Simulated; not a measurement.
# Yb4Si4N8, PBE: a self-consistent calculation at fixed positions

Program: an electronic-structure code (development build), plane waves with its own PAW datasets. The cell is a known structure type with other elements put in, then strained and with its atoms displaced. It was generated, and needn't be a real material.

## Input

Lengths are in Å, energies in eV and positions fractional. Keys for the starting density, mixing and convergence are left out.

```yaml
crystal:
  lattice:
    - [5.292865, -0.112745, 0.02343]
    - [2.760699, -5.56971, 0.121401]
    - [-0.03171, 0.146469, -7.038521]
  atoms:
    - { symbol: Yb, position: [0.330483, 0.335109, 0.931867] }
    - { symbol: Yb, position: [0.17393, 0.6715, 0.432877] }
    - { symbol: Yb, position: [0.666086, 0.662403, 0.069202] }
    - { symbol: Yb, position: [0.822758, 0.339166, 0.563692] }
    - { symbol: Si, position: [0.047805, 0.9096, 0.857913] }
    - { symbol: Si, position: [0.43778, 0.103718, 0.356929] }
    - { symbol: Si, position: [0.951915, 0.105841, 0.143487] }
    - { symbol: Si, position: [0.549566, 0.906201, 0.63062] }
    - { symbol: "N", position: [0.382609, 0.211293, 0.58081] }
    - { symbol: "N", position: [0.087672, 0.7997, 0.082979] }
    - { symbol: "N", position: [0.595425, 0.814065, 0.422897] }
    - { symbol: "N", position: [0.902495, 0.19758, 0.920934] }
    - { symbol: "N", position: [0.374148, 0.799003, 0.746833] }
    - { symbol: "N", position: [0.149651, 0.19879, 0.248618] }
    - { symbol: "N", position: [0.652333, 0.202103, 0.249001] }
    - { symbol: "N", position: [0.860434, 0.805042, 0.749125] }
kpoints:
  mp_grid: { grid: [4, 3, 3], shift: [0.0, 0.5, 0.0] }
magnetization:
  spin_polarized: false
scf:
  occupations: { method: fermi_dirac }
  lower_state_search: "off"
hamiltonian:
  pseudopotentials: { kind: paw }
  xc: pbe
basis:
  ecutwfc: 420
```

## Result

- Free energy: -60808.4285 eV per cell, -3800.5268 eV per atom (its zero depends on the PAW datasets)
- Energy extrapolated to zero smearing: -60808.3899 eV per cell
- Valence electrons: 152
- k-points at the start of the run: 19
- Spin: not polarised

Electrons near each atom are the smooth valence density's integral over a sphere (radii in Å: Yb 1.40, Si 1.40, N 1.02). The spheres may overlap, only waves up to 11 Å⁻¹ are summed, and the values aren't ionic charges.

| Atom | Electrons |
|---|---|
| Yb 1 | 22.05 |
| Yb 2 | 22.06 |
| Yb 3 | 22.05 |
| Yb 4 | 22.06 |
| Si 5 | 6.88 |
| Si 6 | 7.03 |
| Si 7 | 7.23 |
| Si 8 | 7.26 |
| N 9 | 5.23 |
| N 10 | 5.17 |
| N 11 | 5.39 |
| N 12 | 5.30 |
| N 13 | 5.24 |
| N 14 | 5.42 |
| N 15 | 5.27 |
| N 16 | 5.28 |

Long-wave Fourier components of the smooth valence density, as its integral over the cell times exp(-iG·r), in electrons:

| h k l | d, Å | Re | Im |
|---|---|---|---|
| 0 0 1 | 7.034 | -0.66 | -0.72 |
| 0 1 0 | 5.506 | -22.5 | -0.03 |
| 1 1 0 | 4.848 | 1.67 | -0.95 |
| 1 0 0 | 4.692 | -1.41 | -0.15 |
| 0 1 -1 | 4.423 | -15.7 | -0.61 |
| 0 1 1 | 4.253 | 14.7 | -0.97 |
| 1 1 -1 | 4.039 | -18.4 | 1.39 |
| 1 1 1 | 3.946 | -20.2 | -0.46 |
| 1 0 1 | 3.922 | -15.9 | -0.28 |
| 1 0 -1 | 3.885 | -16.3 | 0.57 |
| 0 0 2 | 3.517 | 39.2 | -0.21 |
| 1 2 0 | 3.076 | -0.75 | 2.13 |
| 0 1 -2 | 3.020 | -26.0 | -1.33 |
| 1 -1 0 | 2.958 | 0.96 | -0.59 |

This state isn't known to be the ground state.
